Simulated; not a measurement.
# Li3SmN2, r2SCAN: a self-consistent calculation at fixed positions

Program: an electronic-structure code (development build), plane waves with its own PAW datasets. The cell is a known structure type with other elements put in, then strained and with its atoms displaced. It was generated, and needn't be a real material.

## Input

Lengths are in Å, energies in eV and positions fractional. Keys for the starting density, mixing and convergence are left out.

```yaml
crystal:
  lattice:
    - [1.997101, 3.485325, 0.005776]
    - [-2.002261, 3.488304, -0.002438]
    - [0.013033, 0.003058, 6.391756]
  atoms:
    - { symbol: Li, position: [0.341668, 0.325046, 0.644216], spin: 0.0 }
    - { symbol: Li, position: [0.669472, 0.666452, 0.350926], spin: 0.0 }
    - { symbol: Li, position: [0.003299, 0.990347, 0.504257], spin: 0.0 }
    - { symbol: Sm, position: [0.998434, 0.000276, 0.00155], spin: 5.0 }
    - { symbol: "N", position: [0.339126, 0.341361, 0.249612], spin: 0.0 }
    - { symbol: "N", position: [0.662413, 0.658379, 0.746579], spin: 0.0 }
kpoints:
  mp_grid: { grid: [5, 5, 3], shift: [0.0, 0.5, 0.5] }
magnetization:
  spin_polarized: true
scf:
  occupations: { method: fermi_dirac, width: 0.052 }
hamiltonian:
  pseudopotentials: { kind: paw }
  xc: r2scan
total_charge: 1
basis:
  ecutwfc: 500
```

## Result

- Free energy: -9651.0975 eV per cell, -1608.5163 eV per atom (its zero depends on the PAW datasets)
- Energy extrapolated to zero smearing: -9651.0855 eV per cell
- Valence electrons: 34
- k-points at the start of the run: 38
- Spin: collinear
- Total spin moment of the cell: about 4.0 μB

Electrons near each atom are the smooth valence density's integral over a sphere (radii in Å: Li 1.40, Sm 1.40, N 1.02). The spheres may overlap, only waves up to 11 Å⁻¹ are summed, and the values aren't ionic charges. The spin moments are the program's own, from other spheres that don't overlap.

| Atom | Electrons | Spin moment, μB |
|---|---|---|
| Li 1 | 2.64 | 0.01 |
| Li 2 | 2.64 | 0.00 |
| Li 3 | 2.44 | 0.02 |
| Sm 4 | 13.39 | 5.25 |
| N 5 | 4.45 | -0.64 |
| N 6 | 4.44 | -0.68 |

Long-wave Fourier components of the smooth valence density, as its integral over the cell times exp(-iG·r), in electrons:

| h k l | d, Å | Re | Im |
|---|---|---|---|
| 0 0 1 | 6.392 | 7.74 | -0.12 |
| 1 1 0 | 3.487 | 6.45 | 0.21 |
| 0 1 0 | 3.471 | 5.62 | 0.03 |
| 1 0 0 | 3.467 | 5.59 | 0.13 |
| 0 0 2 | 3.196 | 2.61 | -0.49 |
| 1 1 1 | 3.062 | 11.9 | 0.01 |
| 1 1 -1 | 3.060 | 4.36 | 0.05 |
| 0 1 -1 | 3.055 | 11.4 | -0.19 |
| 1 0 1 | 3.053 | 4.79 | -0.02 |
| 0 1 1 | 3.047 | 4.82 | -0.08 |
| 1 0 -1 | 3.042 | 11.5 | 0.13 |
| 1 1 2 | 2.357 | 13.5 | 0.02 |
| 0 1 -2 | 2.355 | 14.1 | 0.23 |
| 1 1 -2 | 2.355 | 8.17 | 0.37 |

This state isn't known to be the ground state. An open f shell has many self-consistent states, and a run often ends in a higher one.
